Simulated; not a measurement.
# F2Ga4, PBE: a self-consistent calculation at fixed positions

Program: an electronic-structure code (development build), plane waves with its own PAW datasets. The cell is a known structure type with other elements put in, at an estimated volume. It was generated, and needn't be a real material.

## Input

Lengths are in Å, energies in eV and positions fractional. Keys for the starting density, mixing and convergence are left out.

```yaml
crystal:
  lattice:
    - [3.583359, 0.0, 0.0]
    - [1.791679, -7.045751, 0.0]
    - [0.0, 0.0, -3.549924]
  atoms:
    - { symbol: F, position: [0.106, 0.788, 0.75] }
    - { symbol: F, position: [0.894, 0.212, 0.25] }
    - { symbol: Ga, position: [0.75, 0.5, 0.75] }
    - { symbol: Ga, position: [0.25, 0.5, 0.25] }
    - { symbol: Ga, position: [0.441, 0.118, 0.75] }
    - { symbol: Ga, position: [0.559, 0.882, 0.25] }
kpoints:
  mp_grid: { grid: [5, 3, 5], shift: [0.5, 0.0, 0.5] }
magnetization:
  spin_polarized: false
scf:
  occupations: { method: fermi_dirac }
  lower_state_search: "off"
hamiltonian:
  pseudopotentials: { kind: paw }
  xc: pbe
basis:
  ecutwfc: 420
```

## Result

- Free energy: -16747.0648 eV per cell, -2791.1775 eV per atom (its zero depends on the PAW datasets)
- Energy extrapolated to zero smearing: -16747.0462 eV per cell
- Valence electrons: 66
- k-points at the start of the run: 24
- Spin: not polarised

Electrons near each atom are the smooth valence density's integral over a sphere (radii in Å: F 0.96, Ga 1.40). The spheres may overlap, only waves up to 11 Å⁻¹ are summed, and the values aren't ionic charges.

| Atom | Electrons |
|---|---|
| F 1 | 6.63 |
| F 2 | 6.63 |
| Ga 3 | 12.07 |
| Ga 4 | 12.07 |
| Ga 5 | 11.88 |
| Ga 6 | 11.88 |

Long-wave Fourier components of the smooth valence density, as its integral over the cell times exp(-iG·r), in electrons:

| h k l | d, Å | Re | Im |
|---|---|---|---|
| 0 1 0 | 7.046 | -3.17 | 0.00 |
| 0 2 0 | 3.523 | 11.1 | 0.00 |
| 1 0 0 | 3.473 | -9.04 | 0.00 |
| 1 1 0 | 3.473 | -9.03 | 0.00 |
| 0 1 1 | 3.170 | 1.61 | 0.00 |
| 0 1 -1 | 3.170 | -1.61 | 0.00 |
| 1 2 0 | 2.849 | -12.2 | 0.00 |
| 1 -1 0 | 2.849 | -12.2 | 0.00 |
| 0 2 1 | 2.501 | 11.5 | 0.00 |
| 0 2 -1 | 2.501 | -11.5 | 0.00 |
| 1 1 1 | 2.482 | 4.18 | 0.00 |
| 1 1 -1 | 2.482 | -4.18 | 0.00 |
| 1 0 1 | 2.482 | -4.19 | 0.00 |
| 1 0 -1 | 2.482 | 4.19 | 0.00 |

This state isn't known to be the ground state.
